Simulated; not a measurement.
# Ta4Se8Pb4, a composed functional: a self-consistent calculation at fixed positions

Program: an electronic-structure code (development build), plane waves with its own PAW datasets. The cell is a slab in vacuum. It was generated, and needn't be a real material.

## Input

Lengths are in Å, energies in eV and positions fractional. Keys for the starting density, mixing and convergence are left out.

```yaml
crystal:
  lattice:
    - [3.30443, 0.0, 0.0]
    - [-1.760019, -2.967402, 0.0]
    - [0.0, 0.0, 50.5658502]
  atoms:
    - { symbol: Ta, position: [0.563683, 0.279366, 0.20085104] }
    - { symbol: Ta, position: [0.674927, 0.225382, 0.38258789] }
    - { symbol: Ta, position: [0.563675, 0.107827, 0.56511534] }
    - { symbol: Ta, position: [0.543177, 0.076113, 0.74355951] }
    - { symbol: Se, position: [0.004992, 0.005632, 0.16809764] }
    - { symbol: Se, position: [0.900226, 0.92717, 0.34585951] }
    - { symbol: Se, position: [0.956657, 0.906406, 0.52737404] }
    - { symbol: Se, position: [0.875505, 0.730393, 0.70593991] }
    - { symbol: Se, position: [0.994263, 0.992343, 0.2371319] }
    - { symbol: Se, position: [0.969897, 0.865714, 0.41917254] }
    - { symbol: Se, position: [0.889344, 0.724319, 0.59793486] }
    - { symbol: Se, position: [0.863779, 0.688711, 0.77478539] }
    - { symbol: Pb, position: [0.035935, 0.906306, 0.29283923] }
    - { symbol: Pb, position: [0.958519, 0.884099, 0.47358138] }
    - { symbol: Pb, position: [0.939472, 0.800689, 0.65235137] }
    - { symbol: Pb, position: [0.844328, 0.678789, 0.83190236] }
kpoints:
  mp_grid: { grid: [6, 6, 1], shift: [0.5, 0.0, 0.0] }
magnetization:
  spin_polarized: false
scf:
  occupations: { method: fermi_dirac, width: 0.0806 }
  lower_state_search: "off"
hamiltonian:
  pseudopotentials: { kind: paw }
  xc: { exchange: r2scan, correlation: pbesol }
efield:
  axis: 3
  dipole_correction: true
basis:
  ecutwfc: 500
```

## Result

- Free energy: -131448.2330 eV per cell, -8215.5146 eV per atom (its zero depends on the PAW datasets)
- Energy extrapolated to zero smearing: -131448.1586 eV per cell
- Valence electrons: 236
- k-points at the start of the run: 18
- Spin: not polarised

Electrons near each atom are the smooth valence density's integral over a sphere (radii in Å: Ta 1.40, Se 1.40, Pb 1.40). The spheres may overlap, only waves up to 11 Å⁻¹ are summed, and the values aren't ionic charges.

| Atom | Electrons |
|---|---|
| Ta 1 | 11.32 |
| Ta 2 | 11.09 |
| Ta 3 | 11.23 |
| Ta 4 | 11.27 |
| Se 5 | 15.36 |
| Se 6 | 15.30 |
| Se 7 | 15.24 |
| Se 8 | 15.22 |
| Se 9 | 15.28 |
| Se 10 | 15.24 |
| Se 11 | 15.41 |
| Se 12 | 15.44 |
| Pb 13 | 12.01 |
| Pb 14 | 12.04 |
| Pb 15 | 12.03 |
| Pb 16 | 11.97 |

Long-wave Fourier components of the smooth valence density, as its integral over the cell times exp(-iG·r), in electrons:

| h k l | d, Å | Re | Im |
|---|---|---|---|
| 0 0 1 | 50.566 | -81.3 | -2.81 |
| 0 0 2 | 25.283 | -53.5 | -6.30 |
| 0 0 3 | 16.855 | -17.8 | -2.50 |
| 0 0 4 | 12.642 | 12.1 | 4.21 |
| 0 0 5 | 10.113 | 36.1 | 23.8 |
| 0 0 6 | 8.428 | -2.12 | -23.6 |
| 0 0 7 | 7.224 | 1.21 | -6.05 |
| 0 0 8 | 6.321 | -8.93 | 4.89 |
| 0 0 9 | 5.618 | -10.0 | 6.07 |
| 0 0 10 | 5.057 | -6.42 | 2.61 |
| 0 0 11 | 4.597 | -1.93 | 0.81 |
| 0 0 12 | 4.214 | 19.0 | -8.88 |
| 0 0 13 | 3.890 | 13.5 | -0.83 |
| 0 0 14 | 3.612 | 0.82 | 2.54 |

This state isn't known to be the ground state.
